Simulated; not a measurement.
# LiTe2Ni2, PBE: a self-consistent calculation at fixed positions

Program: an electronic-structure code (development build), plane waves with its own PAW datasets. The cell is a known structure type with other elements put in, then strained and with its atoms displaced. It was generated, and needn't be a real material.

## Input

Lengths are in Å, energies in eV and positions fractional. Keys for the starting density, mixing and convergence are left out.

```yaml
crystal:
  lattice:
    - [0.148859, 4.208996, 0.077448]
    - [4.1349, 0.148859, 0.103563]
    - [2.015287, 2.084258, -5.074506]
  atoms:
    - { symbol: Li, position: [0.998766, 0.979712, 0.986625] }
    - { symbol: Te, position: [0.383942, 0.347261, 0.27022] }
    - { symbol: Te, position: [0.637143, 0.629604, 0.765394] }
    - { symbol: Ni, position: [0.759257, 0.270331, 0.4681] }
    - { symbol: Ni, position: [0.275856, 0.792897, 0.509409] }
kpoints:
  mp_grid: { grid: [5, 5, 4], shift: [0.5, 0.5, 0.0] }
magnetization:
  spin_polarized: false
scf:
  occupations: { method: gaussian, width: 0.0129 }
  lower_state_search: "off"
hamiltonian:
  pseudopotentials: { kind: paw }
  xc: pbe
basis:
  ecutwfc: 420
```

## Result

- Free energy: -25843.6796 eV per cell, -5168.7359 eV per atom (its zero depends on the PAW datasets)
- Energy extrapolated to zero smearing: -25843.6796 eV per cell
- Valence electrons: 71
- k-points at the start of the run: 51
- Spin: not polarised

Electrons near each atom are the smooth valence density's integral over a sphere (radii in Å: Li 1.40, Te 1.40, Ni 1.38). The spheres may overlap, only waves up to 11 Å⁻¹ are summed, and the values aren't ionic charges.

| Atom | Electrons |
|---|---|
| Li 1 | 2.43 |
| Te 2 | 14.63 |
| Te 3 | 14.39 |
| Ni 4 | 18.02 |
| Ni 5 | 18.03 |

Long-wave Fourier components of the smooth valence density, as its integral over the cell times exp(-iG·r), in electrons:

| h k l | d, Å | Re | Im |
|---|---|---|---|
| 0 0 1 | 5.158 | -30.2 | -2.04 |
| 1 0 0 | 3.936 | -15.4 | 1.27 |
| 0 1 0 | 3.893 | -10.1 | -1.17 |
| 1 0 1 | 3.844 | -8.04 | 2.78 |
| 0 1 1 | 3.768 | -21.0 | 1.88 |
| 1 1 1 | 3.051 | -5.34 | 4.74 |
| 1 -1 0 | 2.844 | -7.21 | -5.07 |
| 1 0 -1 | 2.706 | 12.0 | 0.81 |
| 0 1 -1 | 2.705 | 16.3 | 2.14 |
| 1 1 0 | 2.698 | 24.2 | -7.61 |
| 1 0 2 | 2.617 | 5.15 | -3.36 |
| 0 1 2 | 2.581 | 20.2 | -1.57 |
| 0 0 2 | 2.579 | 9.73 | 7.40 |
| 1 1 2 | 2.559 | 25.7 | -3.65 |

This state isn't known to be the ground state.
